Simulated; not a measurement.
# O8V4, PBE: a self-consistent calculation at fixed positions

Program: an electronic-structure code (development build), plane waves with its own PAW datasets. The cell is strained, with displaced atoms. It was generated, and needn't be a real material.

## Input

Lengths are in Å, energies in eV and positions fractional. Keys for the starting density, mixing and convergence are left out.

```yaml
crystal:
  lattice:
    - [4.55281116, 2.88666928, -0.00339792]
    - [4.55146889, -2.88455373, -0.00213495]
    - [0.02654621, 0.00099871, -4.52893431]
  atoms:
    - { symbol: O, position: [0.12483572, 0.12249951, 0.22132376] }
    - { symbol: O, position: [0.87525498, 0.87573157, 0.77294242] }
    - { symbol: V, position: [0.2655756, 0.73830112, 0.00072559] }
    - { symbol: V, position: [0.73413328, 0.26296329, 0.99752787] }
    - { symbol: V, position: [0.23676417, 0.24254436, 0.49790194] }
    - { symbol: V, position: [0.75431167, 0.76501449, 0.50736399] }
    - { symbol: O, position: [0.37026033, 0.89906973, 0.69927842] }
    - { symbol: O, position: [0.09758693, 0.62776144, 0.31045201] }
    - { symbol: O, position: [0.63184871, 0.09898319, 0.3085449] }
    - { symbol: O, position: [0.90196843, 0.37234481, 0.69421645] }
    - { symbol: O, position: [0.60819345, 0.59848628, 0.20063224] }
    - { symbol: O, position: [0.38970204, 0.39465562, 0.79843175] }
kpoints:
  mp_grid: { grid: [4, 4, 4], shift: [0.0, 0.0, 0.0] }
magnetization:
  spin_polarized: false
scf:
  occupations: { method: cold, width: 0.069 }
  lower_state_search: "off"
hamiltonian:
  pseudopotentials: { kind: paw }
  xc: pbe
basis:
  ecutwfc: 420
```

## Result

- Free energy: -16195.9625 eV per cell, -1349.6635 eV per atom (its zero depends on the PAW datasets)
- Energy extrapolated to zero smearing: -16195.9615 eV per cell
- Valence electrons: 100
- k-points at the start of the run: 36
- Spin: not polarised

Electrons near each atom are the smooth valence density's integral over a sphere (radii in Å: O 0.95, V 1.40). The spheres may overlap, only waves up to 11 Å⁻¹ are summed, and the values aren't ionic charges.

| Atom | Electrons |
|---|---|
| O 1 | 5.79 |
| O 2 | 5.83 |
| V 3 | 13.27 |
| V 4 | 13.28 |
| V 5 | 13.95 |
| V 6 | 14.08 |
| O 7 | 5.76 |
| O 8 | 5.73 |
| O 9 | 5.75 |
| O 10 | 5.75 |
| O 11 | 5.75 |
| O 12 | 5.74 |

Long-wave Fourier components of the smooth valence density, as its integral over the cell times exp(-iG·r), in electrons:

| h k l | d, Å | Re | Im |
|---|---|---|---|
| 1 0 0 | 4.875 | -0.18 | 0.02 |
| 0 1 0 | 4.873 | 0.09 | -0.12 |
| 1 1 0 | 4.552 | -0.05 | -0.08 |
| 0 0 1 | 4.529 | -2.44 | 0.61 |
| 1 0 1 | 3.325 | -4.63 | -0.27 |
| 0 1 1 | 3.323 | -4.46 | 0.02 |
| 0 1 -1 | 3.312 | -3.76 | -0.19 |
| 1 0 -1 | 3.312 | -4.38 | -0.22 |
| 1 1 1 | 3.221 | 35.1 | -0.99 |
| 1 1 -1 | 3.200 | 36.0 | -0.02 |
| 1 -1 0 | 2.886 | 0.50 | 0.67 |
| 2 1 0 | 2.687 | -8.56 | 0.05 |
| 1 2 0 | 2.686 | -7.44 | 0.17 |
| 2 0 0 | 2.438 | -24.0 | -0.77 |

This state isn't known to be the ground state.
